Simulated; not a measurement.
# Ge2Au2Y2, RPBE: a self-consistent calculation at fixed positions

Program: an electronic-structure code (development build), plane waves with its own PAW datasets. The cell matches entry 1510171 of the Crystallography Open Database, at 1.023 times its volume per atom.

## Input

Lengths are in Å, energies in eV and positions fractional. Keys for the starting density, mixing and convergence are left out.

```yaml
crystal:
  lattice:
    - [2.221464, 3.847686, 0.0]
    - [-2.221464, 3.847686, 0.0]
    - [0.0, 0.0, 7.363169]
  atoms:
    - { symbol: Ge, position: [0.3333, 0.3334, 0.825] }
    - { symbol: Ge, position: [0.6666, 0.6667, 0.325] }
    - { symbol: Au, position: [0.3333, 0.3334, 0.25] }
    - { symbol: Au, position: [0.6666, 0.6667, 0.75] }
    - { symbol: "Y", position: [0.0, 0.0, 0.0341] }
    - { symbol: "Y", position: [0.0, 0.0, 0.5341] }
kpoints:
  mp_grid: { grid: [5, 5, 3], shift: [0.0, 0.0, 0.5] }
magnetization:
  spin_polarized: false
scf:
  occupations: { method: fermi_dirac }
  lower_state_search: "off"
hamiltonian:
  pseudopotentials: { kind: paw }
  xc: rpbe
basis:
  ecutwfc: 420
```

## Result

- Free energy: -42644.2238 eV per cell, -7107.3706 eV per atom (its zero depends on the PAW datasets)
- Energy extrapolated to zero smearing: -42644.2050 eV per cell
- Valence electrons: 88
- k-points at the start of the run: 24
- Spin: not polarised

Electrons near each atom are the smooth valence density's integral over a sphere (radii in Å: Ge 1.40, Au 1.40, Y 1.40). The spheres may overlap, only waves up to 11 Å⁻¹ are summed, and the values aren't ionic charges.

| Atom | Electrons |
|---|---|
| Ge 1 | 13.05 |
| Ge 2 | 13.05 |
| Au 3 | 18.04 |
| Au 4 | 18.04 |
| Y 5 | 8.85 |
| Y 6 | 8.85 |

Long-wave Fourier components of the smooth valence density, as its integral over the cell times exp(-iG·r), in electrons:

| h k l | d, Å | Re | Im |
|---|---|---|---|
| 0 1 0 | 3.848 | -11.7 | 0.01 |
| 1 0 0 | 3.848 | -11.7 | -0.01 |
| 1 1 0 | 3.848 | -11.6 | 0.00 |
| 0 0 2 | 3.682 | -28.2 | 12.1 |
| 0 1 1 | 3.410 | -6.48 | -8.21 |
| 0 1 -1 | 3.410 | 6.48 | -8.21 |
| 1 0 1 | 3.410 | -6.48 | -8.21 |
| 1 0 -1 | 3.410 | 6.48 | -8.21 |
| 1 1 1 | 3.410 | 6.48 | 8.21 |
| 1 1 -1 | 3.410 | -6.48 | 8.21 |
| 0 1 2 | 2.660 | 23.8 | -11.0 |
| 0 1 -2 | 2.660 | 23.8 | 11.0 |
| 1 0 2 | 2.660 | 23.8 | -11.0 |
| 1 0 -2 | 2.660 | 23.8 | 11.0 |

This state isn't known to be the ground state.
